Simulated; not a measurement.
# Cd2Sn2Li4S8, r2SCAN: a self-consistent calculation at fixed positions

Program: an electronic-structure code (development build), plane waves with its own PAW datasets. The cell is a known structure type with other elements put in, at an estimated volume, with no exact symmetry. It was generated, and needn't be a real material.

## Input

Lengths are in Å, energies in eV and positions fractional. Keys for the starting density, mixing and convergence are left out.

```yaml
crystal:
  lattice:
    - [7.88962548, -0.13273672, -0.25212369]
    - [-0.1175101, 7.12448452, -0.02926202]
    - [-0.2075282, -0.02720707, 6.43277464]
  atoms:
    - { symbol: Cd, position: [0.991642, 0.851592, 0.364993] }
    - { symbol: Cd, position: [0.512958, 0.152186, 0.855498] }
    - { symbol: Sn, position: [0.495081, 0.825879, 0.344743] }
    - { symbol: Sn, position: [0.011248, 0.158979, 0.893627] }
    - { symbol: Li, position: [0.760916, 0.686128, 0.850592] }
    - { symbol: Li, position: [0.733321, 0.335184, 0.405904] }
    - { symbol: Li, position: [0.256615, 0.66905, 0.90289] }
    - { symbol: Li, position: [0.238111, 0.332196, 0.380686] }
    - { symbol: S, position: [0.985288, 0.873433, 0.790115] }
    - { symbol: S, position: [0.507834, 0.135398, 0.265566] }
    - { symbol: S, position: [0.73019, 0.666779, 0.236745] }
    - { symbol: S, position: [0.789158, 0.333368, 0.76016] }
    - { symbol: S, position: [0.269894, 0.70574, 0.274201] }
    - { symbol: S, position: [0.230055, 0.319486, 0.738044] }
    - { symbol: S, position: [0.507188, 0.832143, 0.714791] }
    - { symbol: S, position: [0.979112, 0.185997, 0.217702] }
kpoints:
  mp_grid: { grid: [3, 3, 3], shift: [0.0, 0.0, 0.0] }
magnetization:
  spin_polarized: false
scf:
  occupations: { method: fermi_dirac }
  lower_state_search: "off"
hamiltonian:
  pseudopotentials: { kind: paw }
  xc: r2scan
basis:
  ecutwfc: 500
```

## Result

- Free energy: -36692.4572 eV per cell, -2293.2786 eV per atom (its zero depends on the PAW datasets)
- Energy extrapolated to zero smearing: -36692.4572 eV per cell
- Valence electrons: 128
- k-points at the start of the run: 14
- Spin: not polarised

Electrons near each atom are the smooth valence density's integral over a sphere (radii in Å: Cd 1.40, Sn 1.40, Li 1.40, S 1.32). The spheres may overlap, only waves up to 11 Å⁻¹ are summed, and the values aren't ionic charges.

| Atom | Electrons |
|---|---|
| Cd 1 | 18.65 |
| Cd 2 | 18.69 |
| Sn 3 | 12.98 |
| Sn 4 | 12.96 |
| Li 5 | 2.90 |
| Li 6 | 2.84 |
| Li 7 | 2.58 |
| Li 8 | 2.70 |
| S 9 | 5.60 |
| S 10 | 5.47 |
| S 11 | 5.42 |
| S 12 | 5.48 |
| S 13 | 5.85 |
| S 14 | 5.43 |
| S 15 | 5.47 |
| S 16 | 5.61 |

Long-wave Fourier components of the smooth valence density, as the integral over the cell of the density times exp(-iG·r), in electrons:

| h k l | d, Å | Re | Im |
|---|---|---|---|
| 1 0 0 | 7.874 | 0.55 | 2.89 |
| 0 1 0 | 7.121 | 31.9 | 0.24 |
| 0 0 1 | 6.423 | 1.76 | -1.40 |
| 1 -1 0 | 5.373 | 0.21 | -4.00 |
| 1 1 0 | 5.195 | 0.87 | 4.77 |
| 1 0 -1 | 5.142 | -2.36 | 8.12 |
| 1 0 1 | 4.827 | -3.93 | -6.21 |
| 0 1 -1 | 4.793 | -28.9 | -24.1 |
| 0 1 1 | 4.746 | 32.5 | -25.0 |
| 1 -1 -1 | 4.197 | -5.47 | 6.70 |
| 1 1 -1 | 4.141 | -0.01 | 5.82 |
| 1 -1 1 | 4.049 | -1.81 | -3.68 |
| 1 1 1 | 3.944 | -5.87 | -9.02 |
| 2 0 0 | 3.937 | 42.1 | -0.11 |

This state isn't known to be the ground state.
